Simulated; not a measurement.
# Cu2P4, HSE06: a self-consistent calculation at fixed positions

Program: an electronic-structure code (development build), plane waves with its own PAW datasets. The cell is a known structure type with other elements put in, at an estimated volume. It was generated, and needn't be a real material.

## Input

Lengths are in Å, energies in eV and positions fractional. Keys for the starting density, mixing and convergence are left out.

```yaml
crystal:
  lattice:
    - [5.268759, 0.0, 0.0]
    - [0.0, 5.941317, 0.0]
    - [0.0, 0.0, 2.843201]
  atoms:
    - { symbol: Cu, position: [0.0, 0.0, 0.0] }
    - { symbol: Cu, position: [0.5, 0.5, 0.5] }
    - { symbol: P, position: [0.18045, 0.35889, 0.0] }
    - { symbol: P, position: [0.81955, 0.64111, 0.0] }
    - { symbol: P, position: [0.68045, 0.14111, 0.5] }
    - { symbol: P, position: [0.31955, 0.85889, 0.5] }
kpoints:
  mp_grid: { grid: [2, 2, 4], shift: [0, 0, 0] }
magnetization:
  spin_polarized: false
scf:
  occupations: { method: fermi_dirac }
hamiltonian:
  pseudopotentials: { kind: paw }
  xc: hse06
basis:
  ecutwfc: 420
```

## Result

The hybrid ran on the mesh above. Its free energy and density were then corrected to a 4×3×6 mesh, by adding the change that a PBE run showed between the two meshes.

- Free energy: -16270.5676 eV per cell, -2711.7613 eV per atom (its zero depends on the PAW datasets)
- Valence electrons: 58
- k-points at the start of the run: 12
- Spin: not polarised

Electrons near each atom are the smooth valence density's integral over a sphere (radii in Å: Cu 1.40, P 1.39). The spheres may overlap, only waves up to 11 Å⁻¹ are summed, and the values aren't ionic charges.

| Atom | Electrons |
|---|---|
| Cu 1 | 19.16 |
| Cu 2 | 19.16 |
| P 3 | 4.41 |
| P 4 | 4.41 |
| P 5 | 4.41 |
| P 6 | 4.41 |

Long-wave Fourier components of the smooth valence density, as the integral over the cell of the density times exp(-iG·r), in electrons:

| h k l | d, Å | Re | Im |
|---|---|---|---|
| 1 1 0 | 3.942 | 29.4 | 0.00 |
| 1 -1 0 | 3.942 | 29.4 | 0.00 |
| 0 2 0 | 2.971 | 27.7 | 0.00 |
| 2 0 0 | 2.634 | 24.2 | 0.00 |
| 1 2 0 | 2.588 | 3.96 | 0.00 |
| 1 -2 0 | 2.588 | -3.96 | 0.00 |
| 0 1 1 | 2.565 | 24.1 | 0.00 |
| 0 1 -1 | 2.565 | 24.1 | 0.00 |
| 1 0 1 | 2.502 | 28.3 | 0.00 |
| 1 0 -1 | 2.502 | 28.3 | 0.00 |
| 2 1 0 | 2.408 | -2.12 | 0.00 |
| 2 -1 0 | 2.408 | 2.12 | 0.00 |
| 1 1 1 | 2.306 | -2.07 | 0.00 |
| 1 1 -1 | 2.306 | -2.07 | 0.00 |

This state isn't known to be the ground state.
